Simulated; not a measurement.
# InHoAg2, PBE: a self-consistent calculation at fixed positions

Program: an electronic-structure code (development build), plane waves with its own PAW datasets. The cell is a known structure type with other elements put in, at an estimated volume. It was generated, and needn't be a real material.

## Input

Lengths are in Å, energies in eV and positions fractional. Keys for the starting density, mixing and convergence are left out.

```yaml
crystal:
  lattice:
    - [0.0, 3.465044, 3.465044]
    - [3.465044, 0.0, 3.465044]
    - [3.465044, 3.465044, 0.0]
  atoms:
    - { symbol: In, position: [0.0, 0.0, 0.0] }
    - { symbol: Ho, position: [0.5, 0.5, 0.5] }
    - { symbol: Ag, position: [0.25, 0.25, 0.25] }
    - { symbol: Ag, position: [0.75, 0.75, 0.75] }
kpoints:
  mp_grid: { grid: [5, 5, 5], shift: [0.0, 0.0, 0.0] }
magnetization:
  spin_polarized: false
scf:
  occupations: { method: gaussian, width: 0.0117 }
  lower_state_search: "off"
hamiltonian:
  pseudopotentials: { kind: paw }
  xc: pbe
basis:
  ecutwfc: 420
```

## Result

- Free energy: -32096.6711 eV per cell, -8024.1678 eV per atom (its zero depends on the PAW datasets)
- Energy extrapolated to zero smearing: -32096.6678 eV per cell
- Valence electrons: 72
- k-points at the start of the run: 10
- Spin: not polarised

Electrons near each atom are the smooth valence density's integral over a sphere (radii in Å: In 1.40, Ho 1.40, Ag 1.40). The spheres may overlap, only waves up to 11 Å⁻¹ are summed, and the values aren't ionic charges.

| Atom | Electrons |
|---|---|
| In 1 | 11.48 |
| Ho 2 | 19.01 |
| Ag 3 | 18.13 |
| Ag 4 | 18.13 |

Long-wave Fourier components of the smooth valence density, as its integral over the cell times exp(-iG·r), in electrons:

| h k l | d, Å | Re | Im |
|---|---|---|---|
| 1 1 1 | 4.001 | -6.64 | 0.00 |
| 0 0 1 | 4.001 | -6.64 | 0.00 |
| 0 1 0 | 4.001 | -6.64 | 0.00 |
| 1 0 0 | 4.001 | -6.64 | 0.00 |
| 0 1 1 | 3.465 | -4.42 | 0.00 |
| 1 0 1 | 3.465 | -4.42 | 0.00 |
| 1 1 0 | 3.465 | -4.42 | 0.00 |
| 1 1 2 | 2.450 | 38.9 | 0.00 |
| 1 2 1 | 2.450 | 38.9 | 0.00 |
| 1 -1 0 | 2.450 | 38.9 | 0.00 |
| 2 1 1 | 2.450 | 38.9 | 0.00 |
| 0 1 -1 | 2.450 | 38.9 | 0.00 |
| 1 0 -1 | 2.450 | 38.9 | 0.00 |
| 0 1 2 | 2.090 | -4.92 | 0.00 |

A later search on this cell and these settings reached a state 1.3 meV per atom lower, so the state above isn't the ground state.
